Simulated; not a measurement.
# S4C3Pb2N4, a composed functional: a self-consistent calculation at fixed positions

Program: an electronic-structure code (development build), plane waves with its own PAW datasets. The cell is a crystal's, with a point defect. It was generated, and needn't be a real material.

## Input

Lengths are in Å, energies in eV and positions fractional. Keys for the starting density, mixing and convergence are left out.

```yaml
crystal:
  lattice:
    - [4.69597, 3.197817, 0.01015]
    - [4.748919, -3.275987, -0.033015]
    - [0.353162, -0.057152, -8.198883]
  atoms:
    - { symbol: S, position: [0.236495, 0.348552, 0.825301] }
    - { symbol: S, position: [0.638763, 0.765645, 0.671454] }
    - { symbol: S, position: [0.769234, 0.643546, 0.16792] }
    - { symbol: S, position: [0.34296, 0.234334, 0.332754] }
    - { symbol: C, position: [0.522515, 0.247001, 0.896482] }
    - { symbol: C, position: [0.753459, 0.480732, 0.605974] }
    - { symbol: C, position: [0.250108, 0.51204, 0.39629] }
    - { symbol: Pb, position: [0.113316, 0.88755, 0.751425] }
    - { symbol: Pb, position: [0.888285, 0.115526, 0.2559] }
    - { symbol: "N", position: [0.724321, 0.172529, 0.943596] }
    - { symbol: "N", position: [0.845037, 0.279348, 0.554552] }
    - { symbol: "N", position: [0.277055, 0.83374, 0.054533] }
    - { symbol: "N", position: [0.154468, 0.723628, 0.444737] }
kpoints:
  mp_grid: { grid: [4, 4, 3], shift: [0.5, 0.5, 0.0] }
magnetization:
  spin_polarized: false
scf:
  occupations: { method: gaussian, width: 0.0395 }
  lower_state_search: "off"
hamiltonian:
  pseudopotentials: { kind: paw }
  xc: { exchange: r2scan, correlation: pbe }
basis:
  ecutwfc: 500
```

## Result

- Free energy: -29747.5920 eV per cell, -2288.2763 eV per atom (its zero depends on the PAW datasets)
- Energy extrapolated to zero smearing: -29747.5869 eV per cell
- Valence electrons: 84
- k-points at the start of the run: 24
- Spin: not polarised

Electrons near each atom are the smooth valence density's integral over a sphere (radii in Å: S 1.32, C 1.06, Pb 1.40, N 1.02). The spheres may overlap, only waves up to 11 Å⁻¹ are summed, and the values aren't ionic charges.

| Atom | Electrons |
|---|---|
| S 1 | 5.67 |
| S 2 | 5.66 |
| S 3 | 4.90 |
| S 4 | 5.72 |
| C 5 | 4.97 |
| C 6 | 4.79 |
| C 7 | 4.70 |
| Pb 8 | 11.75 |
| Pb 9 | 11.71 |
| N 10 | 5.41 |
| N 11 | 5.32 |
| N 12 | 4.19 |
| N 13 | 5.22 |

Long-wave Fourier components of the smooth valence density, as its integral over the cell times exp(-iG·r), in electrons:

| h k l | d, Å | Re | Im |
|---|---|---|---|
| 0 0 1 | 8.197 | -3.30 | 2.42 |
| 0 1 0 | 5.377 | 8.27 | -3.71 |
| 1 0 0 | 5.298 | 12.5 | 0.13 |
| 1 1 0 | 4.717 | 19.8 | 2.06 |
| 0 1 1 | 4.574 | -0.22 | -1.74 |
| 1 0 1 | 4.480 | -0.14 | -1.82 |
| 0 1 -1 | 4.422 | 13.9 | -2.15 |
| 1 0 -1 | 4.420 | -11.0 | 2.77 |
| 1 1 1 | 4.171 | 1.90 | 2.62 |
| 0 0 2 | 4.099 | -12.4 | 3.71 |
| 1 1 -1 | 4.011 | -1.61 | 1.73 |
| 0 1 2 | 3.319 | 0.54 | 0.19 |
| 1 0 2 | 3.265 | 3.09 | -1.25 |
| 1 -1 0 | 3.236 | -3.05 | -2.32 |

This state isn't known to be the ground state.
